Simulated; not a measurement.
# Rh4Tm2, r2SCAN: a self-consistent calculation at fixed positions

Program: an electronic-structure code (development build), plane waves with its own PAW datasets. The cell is strained, with displaced atoms. It was generated, and needn't be a real material.

## Input

Lengths are in Å, energies in eV and positions fractional. Keys for the starting density, mixing and convergence are left out.

```yaml
crystal:
  lattice:
    - [-0.038386, 3.719955, 3.71957]
    - [3.781775, -0.028367, 3.709552]
    - [3.706832, 3.634994, 0.046575]
  atoms:
    - { symbol: Rh, position: [0.616398, 0.632714, 0.621295] }
    - { symbol: Rh, position: [0.118084, 0.626421, 0.638339] }
    - { symbol: Rh, position: [0.628113, 0.609788, 0.127409] }
    - { symbol: Rh, position: [0.625154, 0.154277, 0.620046] }
    - { symbol: Tm, position: [0.992672, 0.000725, 0.999665] }
    - { symbol: Tm, position: [0.241451, 0.257817, 0.250728] }
kpoints:
  mp_grid: { grid: [4, 4, 4], shift: [0.0, 0.5, 0.5] }
magnetization:
  spin_polarized: false
scf:
  occupations: { method: fermi_dirac }
  lower_state_search: standard
hamiltonian:
  pseudopotentials: { kind: paw }
  xc: r2scan
basis:
  ecutwfc: 500
```

## Result

- Free energy: -51508.8464 eV per cell, -8584.8077 eV per atom (its zero depends on the PAW datasets)
- Energy extrapolated to zero smearing: -51508.4734 eV per cell
- Valence electrons: 114
- k-points at the start of the run: 32
- Spin: not polarised

Electrons near each atom are the smooth valence density's integral over a sphere (radii in Å: Rh 1.40, Tm 1.40). The spheres may overlap, only waves up to 11 Å⁻¹ are summed, and the values aren't ionic charges.

| Atom | Electrons |
|---|---|
| Rh 1 | 16.53 |
| Rh 2 | 16.49 |
| Rh 3 | 16.55 |
| Rh 4 | 16.52 |
| Tm 5 | 20.95 |
| Tm 6 | 20.96 |

Long-wave Fourier components of the smooth valence density, as its integral over the cell times exp(-iG·r), in electrons:

| h k l | d, Å | Re | Im |
|---|---|---|---|
| 1 0 0 | 4.341 | 0.68 | 1.39 |
| 0 1 0 | 4.324 | -3.54 | -1.65 |
| 1 1 1 | 4.282 | -1.89 | 2.19 |
| 0 0 1 | 4.210 | -0.28 | 0.50 |
| 0 1 1 | 3.762 | -0.56 | 0.76 |
| 1 1 0 | 3.691 | 2.86 | 0.47 |
| 1 0 1 | 3.690 | 2.27 | 0.01 |
| 1 -1 0 | 2.675 | 29.2 | -0.15 |
| 1 2 1 | 2.648 | 29.4 | 4.16 |
| 2 1 1 | 2.630 | 28.7 | 0.27 |
| 1 0 -1 | 2.621 | 28.9 | 0.30 |
| 1 1 2 | 2.595 | 28.5 | -2.71 |
| 0 1 -1 | 2.590 | 28.7 | 0.26 |
| 0 2 1 | 2.283 | 29.4 | 20.2 |

This state isn't known to be the ground state.
